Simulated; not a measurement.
# AgCl, a composed functional: a self-consistent calculation at fixed positions

Program: an electronic-structure code (development build), plane waves with its own PAW datasets. The cell matches entry 9011666 of the Crystallography Open Database, at 0.972 times its volume per atom.

## Input

Lengths are in Å, energies in eV and positions fractional. Keys for the starting density, mixing and convergence are left out.

```yaml
crystal:
  lattice:
    - [0.0, 2.74722265, 2.74722265]
    - [2.74722265, 0.0, 2.74722265]
    - [2.74722265, 2.74722265, 0.0]
  atoms:
    - { symbol: Ag, position: [0.5, 0.5, 0.5] }
    - { symbol: Cl, position: [0.0, 0.0, 0.0] }
kpoints:
  mp_grid: { grid: [6, 6, 6], shift: [0.0, 0.0, 0.0] }
magnetization:
  spin_polarized: false
scf:
  occupations: { method: gaussian, width: 0.1348 }
  lower_state_search: "off"
hamiltonian:
  pseudopotentials: { kind: paw }
  xc: { exchange: { rpbe: 0.86, rpw86: 0.14 }, correlation: pbe }
basis:
  ecutwfc: 420
```

## Result

- Free energy: -8689.5813 eV per cell, -4344.7906 eV per atom (its zero depends on the PAW datasets)
- Energy extrapolated to zero smearing: -8689.5813 eV per cell
- Valence electrons: 26
- k-points at the start of the run: 16
- Spin: not polarised

Electrons near each atom are the smooth valence density's integral over a sphere (radii in Å: Ag 1.40, Cl 1.28). The spheres may overlap, only waves up to 11 Å⁻¹ are summed, and the values aren't ionic charges.

| Atom | Electrons |
|---|---|
| Ag 1 | 17.88 |
| Cl 2 | 6.24 |

Long-wave Fourier components of the smooth valence density, as its integral over the cell times exp(-iG·r), in electrons:

| h k l | d, Å | Re | Im |
|---|---|---|---|
| 0 0 1 | 3.172 | -9.38 | 0.00 |
| 0 1 0 | 3.172 | -9.38 | 0.00 |
| 1 0 0 | 3.172 | -9.38 | 0.00 |
| 1 1 1 | 3.172 | -9.38 | 0.00 |
| 0 1 1 | 2.747 | 14.9 | 0.00 |
| 1 0 1 | 2.747 | 14.9 | 0.00 |
| 1 1 0 | 2.747 | 14.9 | 0.00 |
| 0 1 -1 | 1.943 | 9.38 | 0.00 |
| 1 0 -1 | 1.943 | 9.38 | 0.00 |
| 1 1 2 | 1.943 | 9.38 | 0.00 |
| 1 2 1 | 1.943 | 9.38 | 0.00 |
| 1 -1 0 | 1.943 | 9.38 | 0.00 |
| 2 1 1 | 1.943 | 9.38 | 0.00 |
| 0 1 2 | 1.657 | -5.72 | 0.00 |

This state isn't known to be the ground state.
